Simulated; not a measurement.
# Ti2F10Ca2, r2SCAN: a self-consistent calculation at fixed positions

Program: an electronic-structure code (development build), plane waves with its own PAW datasets. The cell is a known structure type with other elements put in, then strained and with its atoms displaced. It was generated, and needn't be a real material.

## Input

Lengths are in Å, energies in eV and positions fractional. Keys for the starting density, mixing and convergence are left out.

```yaml
crystal:
  lattice:
    - [2.908389, 3.260064, 3.429416]
    - [3.039107, -3.361805, 3.417027]
    - [3.437749, -0.077714, -6.919197]
  atoms:
    - { symbol: Ti, position: [0.00206, 0.994049, 0.0043] }
    - { symbol: Ti, position: [0.012244, 0.988275, 0.509504] }
    - { symbol: F, position: [0.910051, 0.095317, 0.744017] }
    - { symbol: F, position: [0.095607, 0.915979, 0.265406] }
    - { symbol: F, position: [0.736066, 0.295447, 0.467641] }
    - { symbol: F, position: [0.675554, 0.307576, 0.024187] }
    - { symbol: F, position: [0.308349, 0.684269, 0.548211] }
    - { symbol: F, position: [0.304382, 0.722821, 0.973355] }
    - { symbol: F, position: [0.743131, 0.781323, 0.36915] }
    - { symbol: F, position: [0.20133, 0.243947, 0.091294] }
    - { symbol: F, position: [0.258166, 0.209834, 0.614356] }
    - { symbol: F, position: [0.815323, 0.739076, 0.876435] }
    - { symbol: Ca, position: [0.537724, 0.474643, 0.743496] }
    - { symbol: Ca, position: [0.465944, 0.528693, 0.246113] }
kpoints:
  mp_grid: { grid: [4, 4, 3], shift: [0.5, 0.5, 0.0] }
magnetization:
  spin_polarized: false
scf:
  occupations: { method: gaussian, width: 0.2908 }
  lower_state_search: "off"
hamiltonian:
  pseudopotentials: { kind: paw }
  xc: r2scan
basis:
  ecutwfc: 500
```

## Result

- Free energy: -16773.6317 eV per cell, -1198.1165 eV per atom (its zero depends on the PAW datasets)
- Energy extrapolated to zero smearing: -16773.4009 eV per cell
- Valence electrons: 114
- k-points at the start of the run: 24
- Spin: not polarised

Electrons near each atom are the smooth valence density's integral over a sphere (radii in Å: Ti 1.40, F 0.96, Ca 1.40). The spheres may overlap, only waves up to 11 Å⁻¹ are summed, and the values aren't ionic charges.

| Atom | Electrons |
|---|---|
| Ti 1 | 11.50 |
| Ti 2 | 11.48 |
| F 3 | 6.78 |
| F 4 | 6.78 |
| F 5 | 6.77 |
| F 6 | 6.75 |
| F 7 | 6.79 |
| F 8 | 6.77 |
| F 9 | 6.74 |
| F 10 | 6.76 |
| F 11 | 6.75 |
| F 12 | 6.77 |
| Ca 13 | 8.55 |
| Ca 14 | 8.45 |

Long-wave Fourier components of the smooth valence density, as its integral over the cell times exp(-iG·r), in electrons:

| h k l | d, Å | Re | Im |
|---|---|---|---|
| 0 0 1 | 7.130 | 0.07 | 1.71 |
| 0 1 0 | 5.277 | 9.78 | 0.89 |
| 1 0 0 | 5.109 | 10.8 | -0.98 |
| 1 0 -1 | 4.782 | 4.91 | -1.38 |
| 0 1 -1 | 4.766 | -6.98 | 0.37 |
| 1 1 -1 | 4.429 | -0.34 | 0.29 |
| 1 1 0 | 4.185 | 44.4 | -2.48 |
| 0 1 1 | 3.860 | 2.95 | -0.62 |
| 1 0 1 | 3.721 | -2.37 | 0.03 |
| 0 0 2 | 3.565 | 16.2 | -1.82 |
| 1 1 -2 | 3.446 | 14.9 | 1.83 |
| 1 0 -2 | 3.361 | 35.0 | -5.39 |
| 1 -1 0 | 3.309 | 34.5 | -2.46 |
| 0 1 -2 | 3.306 | 32.6 | -3.02 |

This state isn't known to be the ground state.
